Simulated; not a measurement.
# PrO6C3H3, PBE +U: a self-consistent calculation at fixed positions

Program: an electronic-structure code (development build), plane waves with its own PAW datasets. The cell is disordered. It was generated, and needn't be a real material.

## Input

Lengths are in Å, energies in eV and positions fractional. Keys for the starting density, mixing and convergence are left out.

```yaml
crystal:
  lattice:
    - [5.0474, -0.090776, -0.269305]
    - [0.182644, 5.24924, -1.124795]
    - [1.612424, 0.567937, 5.258083]
  atoms:
    - { symbol: Pr, position: [0.168678, 0.209994, 0.814563] }
    - { symbol: O, position: [0.390741, 0.704725, 0.940355] }
    - { symbol: O, position: [0.546152, 0.795157, 0.502631] }
    - { symbol: O, position: [0.270106, 0.010618, 0.274119] }
    - { symbol: O, position: [0.159605, 0.50686, 0.368754] }
    - { symbol: O, position: [0.739764, 0.278135, 0.536959] }
    - { symbol: O, position: [0.945506, 0.831096, 0.428612] }
    - { symbol: C, position: [0.709257, 0.487701, 0.257153] }
    - { symbol: C, position: [0.931985, 0.736749, 0.02446] }
    - { symbol: C, position: [0.696297, 0.051524, 0.233131] }
    - { symbol: H, position: [0.516183, 0.772641, 0.198965] }
    - { symbol: H, position: [0.697941, 0.839343, 0.85165] }
    - { symbol: H, position: [0.806594, 0.585175, 0.747583] }
kpoints:
  mp_grid: { grid: [4, 4, 4], shift: [0.0, 0.0, 0.0] }
magnetization:
  spin_polarized: false
scf:
  occupations: { method: tetrahedron }
hamiltonian:
  pseudopotentials: { kind: paw }
  xc: pbe
  hubbard:
    projectors: all-electron-ortho-atomic
    sites: [{ species: Pr, l: f, u: 3.55, j: 0.74 }]
basis:
  ecutwfc: 420
```

## Result

- Free energy: -11103.5532 eV per cell, -854.1195 eV per atom (its zero depends on the PAW datasets)
- Valence electrons: 64
- k-points at the start of the run: 36
- Spin: not polarised

Electrons near each atom are the smooth valence density's integral over a sphere (radii in Å: Pr 1.40, O 0.95, C 1.06, H 0.66). The spheres may overlap, only waves up to 11 Å⁻¹ are summed, and the values aren't ionic charges.

| Atom | Electrons |
|---|---|
| Pr 1 | 10.06 |
| O 2 | 5.31 |
| O 3 | 5.29 |
| O 4 | 5.31 |
| O 5 | 5.22 |
| O 6 | 5.34 |
| O 7 | 5.21 |
| C 8 | 2.98 |
| C 9 | 3.14 |
| C 10 | 3.04 |
| H 11 | 0.43 |
| H 12 | 0.46 |
| H 13 | 0.44 |

Eigenvalues of the Hubbard occupation matrices (for one spin):

- Pr 1 4f: 0.01 0.01 0.01 0.02 0.05 0.07 0.97

Long-wave Fourier components of the smooth valence density, as its integral over the cell times exp(-iG·r), in electrons:

| h k l | d, Å | Re | Im |
|---|---|---|---|
| 0 1 0 | 5.343 | 3.29 | 4.47 |
| 0 0 1 | 5.343 | -7.26 | -6.05 |
| 1 0 0 | 4.903 | 2.25 | -3.65 |
| 1 0 1 | 4.147 | 2.29 | -7.71 |
| 0 1 -1 | 3.979 | -6.91 | 2.56 |
| 1 1 0 | 3.707 | -3.11 | -6.53 |
| 0 1 1 | 3.605 | 5.81 | -0.56 |
| 1 -1 0 | 3.525 | 0.77 | 3.39 |
| 1 -1 1 | 3.331 | -1.24 | 6.32 |
| 1 0 -1 | 3.243 | -2.76 | -6.93 |
| 1 1 1 | 3.224 | 4.81 | -4.23 |
| 1 1 -1 | 2.894 | -5.39 | -2.83 |
| 0 2 0 | 2.672 | -7.68 | 0.62 |
| 0 0 2 | 2.672 | 2.90 | 11.5 |

This state isn't known to be the ground state.
